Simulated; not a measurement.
# P2Cu2Th, r2SCAN with spin-orbit coupling: a self-consistent calculation at fixed positions

Program: an electronic-structure code (development build), plane waves with its own PAW datasets. The cell matches entry 8103563 of the Crystallography Open Database, at 0.989 times its volume per atom.

## Input

Lengths are in Å, energies in eV and positions fractional. Keys for the starting density, mixing and convergence are left out.

```yaml
crystal:
  lattice:
    - [2.006599, 3.475531, 0.0]
    - [-2.006599, 3.475531, 0.0]
    - [0.0, 0.0, 6.445228]
  atoms:
    - { symbol: P, position: [0.3333, 0.3334, 0.2645] }
    - { symbol: P, position: [0.6667, 0.6666, 0.7355] }
    - { symbol: Cu, position: [0.3333, 0.3334, 0.637] }
    - { symbol: Cu, position: [0.6667, 0.6666, 0.363] }
    - { symbol: Th, position: [0.0, 0.0, 0.0] }
kpoints:
  mp_grid: { grid: [5, 5, 3], shift: [0.0, 0.0, 0.5] }
magnetization:
  noncollinear: true
  spin_orbit: true
scf:
  occupations: { method: cold, width: 0.2054 }
hamiltonian:
  pseudopotentials: { kind: paw_fr }
  xc: r2scan
basis:
  ecutwfc: 500
```

## Result

- Free energy: -27994.6583 eV per cell, -5598.9317 eV per atom (its zero depends on the PAW datasets)
- Energy extrapolated to zero smearing: -27994.6583 eV per cell
- Valence electrons: 60
- k-points at the start of the run: 24
- Spin: spinor wavefunctions, with every site's spin moment under 0.01 μB

Electrons near each atom are the smooth valence density's integral over a sphere (radii in Å: P 1.39, Cu 1.40, Th 1.40). The spheres may overlap, only waves up to 11 Å⁻¹ are summed, and the values aren't ionic charges.

| Atom | Electrons |
|---|---|
| P 1 | 4.83 |
| P 2 | 4.83 |
| Cu 3 | 18.69 |
| Cu 4 | 18.69 |
| Th 5 | 8.56 |

Long-wave Fourier components of the smooth valence density, as its integral over the cell times exp(-iG·r), in electrons:

| h k l | d, Å | Re | Im |
|---|---|---|---|
| 0 0 1 | 6.445 | -14.8 | 0.00 |
| 0 1 0 | 3.475 | -12.9 | 0.00 |
| 1 0 0 | 3.475 | -12.9 | 0.00 |
| 1 1 0 | 3.475 | -12.9 | 0.00 |
| 0 0 2 | 3.223 | -4.34 | 0.00 |
| 0 1 1 | 3.059 | 29.7 | 0.00 |
| 0 1 -1 | 3.059 | -2.39 | 0.00 |
| 1 0 1 | 3.059 | 29.7 | 0.00 |
| 1 0 -1 | 3.059 | -2.41 | 0.00 |
| 1 1 1 | 3.059 | -2.41 | 0.00 |
| 1 1 -1 | 3.059 | 29.7 | 0.00 |
| 0 1 2 | 2.363 | -16.8 | 0.00 |
| 0 1 -2 | 2.363 | 26.7 | 0.00 |
| 1 0 2 | 2.363 | -16.8 | 0.00 |

This state isn't known to be the ground state.
